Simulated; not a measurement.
# V2Zr2Ge2, PBE: a self-consistent calculation at fixed positions

Program: an electronic-structure code (development build), plane waves with its own PAW datasets. The cell is a known structure type with other elements put in, then strained and with its atoms displaced. It was generated, and needn't be a real material.

## Input

Lengths are in Å, energies in eV and positions fractional. Keys for the starting density, mixing and convergence are left out.

```yaml
crystal:
  lattice:
    - [3.795542, 0.00049, -0.000571]
    - [0.00049, 3.796032, 0.001685]
    - [-0.001115, 0.00329, 7.404144]
  atoms:
    - { symbol: V, position: [0.993467, 0.002215, 0.994103] }
    - { symbol: V, position: [0.49819, 0.494153, 0.994585] }
    - { symbol: Zr, position: [0.516466, 0.983818, 0.647151] }
    - { symbol: Zr, position: [0.988535, 0.515233, 0.359944] }
    - { symbol: Ge, position: [0.481505, 0.996286, 0.265492] }
    - { symbol: Ge, position: [0.983274, 0.502651, 0.746419] }
kpoints:
  mp_grid: { grid: [5, 5, 3], shift: [0.0, 0.0, 0.5] }
magnetization:
  spin_polarized: false
scf:
  occupations: { method: fermi_dirac }
  lower_state_search: "off"
hamiltonian:
  pseudopotentials: { kind: paw }
  xc: pbe
basis:
  ecutwfc: 420
```

## Result

- Free energy: -22786.2370 eV per cell, -3797.7062 eV per atom (its zero depends on the PAW datasets)
- Energy extrapolated to zero smearing: -22786.1736 eV per cell
- Valence electrons: 78
- k-points at the start of the run: 38
- Spin: not polarised

Electrons near each atom are the smooth valence density's integral over a sphere (radii in Å: V 1.40, Zr 1.40, Ge 1.40). The spheres may overlap, only waves up to 11 Å⁻¹ are summed, and the values aren't ionic charges.

| Atom | Electrons |
|---|---|
| V 1 | 12.18 |
| V 2 | 12.18 |
| Zr 3 | 10.04 |
| Zr 4 | 10.03 |
| Ge 5 | 13.28 |
| Ge 6 | 13.38 |

Long-wave Fourier components of the smooth valence density, as its integral over the cell times exp(-iG·r), in electrons:

| h k l | d, Å | Re | Im |
|---|---|---|---|
| 0 0 1 | 7.404 | 9.32 | 1.20 |
| 0 1 0 | 3.796 | 0.00 | 1.44 |
| 1 0 0 | 3.796 | 0.02 | 1.51 |
| 0 0 2 | 3.702 | -5.71 | 3.14 |
| 0 1 1 | 3.379 | -0.50 | -11.4 |
| 1 0 -1 | 3.378 | 3.01 | -10.4 |
| 1 0 1 | 3.377 | -1.98 | 9.66 |
| 0 1 -1 | 3.377 | -0.57 | 8.78 |
| 1 1 0 | 2.684 | -13.0 | -1.37 |
| 1 -1 0 | 2.684 | -12.8 | -1.53 |
| 0 1 2 | 2.651 | -0.26 | -8.43 |
| 1 0 -2 | 2.651 | -0.12 | -7.46 |
| 1 0 2 | 2.650 | 0.63 | 7.63 |
| 0 1 -2 | 2.649 | -0.28 | 6.44 |

This state isn't known to be the ground state.
